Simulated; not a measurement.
# N3O2C3H7, revPBE: a self-consistent calculation at fixed positions

Program: an electronic-structure code (development build), plane waves with its own PAW datasets. The system is an isolated atom, molecule or cluster in a periodic box.

## Input

Lengths are in Å, energies in eV and positions fractional. Keys for the starting density, mixing and convergence are left out.

```yaml
crystal:
  lattice:
    - [11.559598, 0.0, 0.0]
    - [0.0, 15.320842, 0.0]
    - [0.0, 0.0, 13.697141]
  atoms:
    - { symbol: "N", position: [0.580492563, 0.505491635, 0.505903384] }
    - { symbol: O, position: [0.581983346, 0.421364196, 0.539505203] }
    - { symbol: C, position: [0.505549425, 0.550032513, 0.573984092] }
    - { symbol: C, position: [0.499216704, 0.64934384, 0.553578126] }
    - { symbol: "N", position: [0.499532598, 0.375298017, 0.485684601] }
    - { symbol: O, position: [0.477256233, 0.409930794, 0.400330468] }
    - { symbol: C, position: [0.517492704, 0.49635308, 0.417425176] }
    - { symbol: "N", position: [0.505141406, 0.561306623, 0.35223983] }
    - { symbol: H, position: [0.417374279, 0.524566268, 0.571534108] }
    - { symbol: H, position: [0.5362342, 0.543850527, 0.64776017] }
    - { symbol: H, position: [0.582625721, 0.666601698, 0.526407369] }
    - { symbol: H, position: [0.471214004, 0.685090501, 0.61470799] }
    - { symbol: H, position: [0.438493985, 0.656260982, 0.496152392] }
    - { symbol: H, position: [0.528253824, 0.314909499, 0.477269684] }
    - { symbol: H, position: [0.531289412, 0.622739379, 0.366171303] }
kpoints:
  mp_grid: { grid: [1, 1, 1], shift: [0.0, 0.0, 0.0] }
magnetization:
  spin_polarized: false
scf:
  occupations: { method: gaussian, width: 0.0242 }
  lower_state_search: "off"
hamiltonian:
  pseudopotentials: { kind: paw }
  xc: revpbe
basis:
  ecutwfc: 420
```

## Result

- Free energy: -3153.5513 eV per cell, -210.2368 eV per atom (its zero depends on the PAW datasets)
- Energy extrapolated to zero smearing: -3153.5513 eV per cell
- Valence electrons: 46
- k-points at the start of the run: 1
- Spin: not polarised

Electrons near each atom are the smooth valence density's integral over a sphere (radii in Å: N 1.02, O 0.95, C 1.06, H 0.66). The spheres may overlap, only waves up to 11 Å⁻¹ are summed, and the values aren't ionic charges.

| Atom | Electrons |
|---|---|
| N 1 | 5.70 |
| O 2 | 6.03 |
| C 3 | 4.79 |
| C 4 | 4.72 |
| N 5 | 5.90 |
| O 6 | 6.05 |
| C 7 | 4.94 |
| N 8 | 5.29 |
| H 9 | 0.89 |
| H 10 | 0.91 |
| H 11 | 0.91 |
| H 12 | 0.93 |
| H 13 | 0.93 |
| H 14 | 1.03 |
| H 15 | 0.97 |

Long-wave Fourier components of the smooth valence density, as its integral over the cell times exp(-iG·r), in electrons:

| h k l | d, Å | Re | Im |
|---|---|---|---|
| 0 1 0 | 15.321 | -37.6 | -0.41 |
| 0 0 1 | 13.697 | -39.4 | -4.06 |
| 1 0 0 | 11.560 | -42.6 | 5.05 |
| 0 1 1 | 10.211 | 29.9 | 5.37 |
| 0 1 -1 | 10.211 | 34.1 | -2.76 |
| 1 1 0 | 9.228 | 35.6 | -4.41 |
| 1 -1 0 | 9.228 | 34.0 | -4.92 |
| 1 0 1 | 8.834 | 35.5 | -0.67 |
| 1 0 -1 | 8.834 | 37.2 | -9.03 |
| 0 2 0 | 7.660 | 18.9 | 2.17 |
| 1 1 1 | 7.653 | -27.5 | -0.14 |
| 1 1 -1 | 7.653 | -33.1 | 6.81 |
| 1 -1 1 | 7.653 | -29.9 | 0.77 |
| 1 -1 -1 | 7.653 | -27.2 | 10.4 |

This state isn't known to be the ground state.
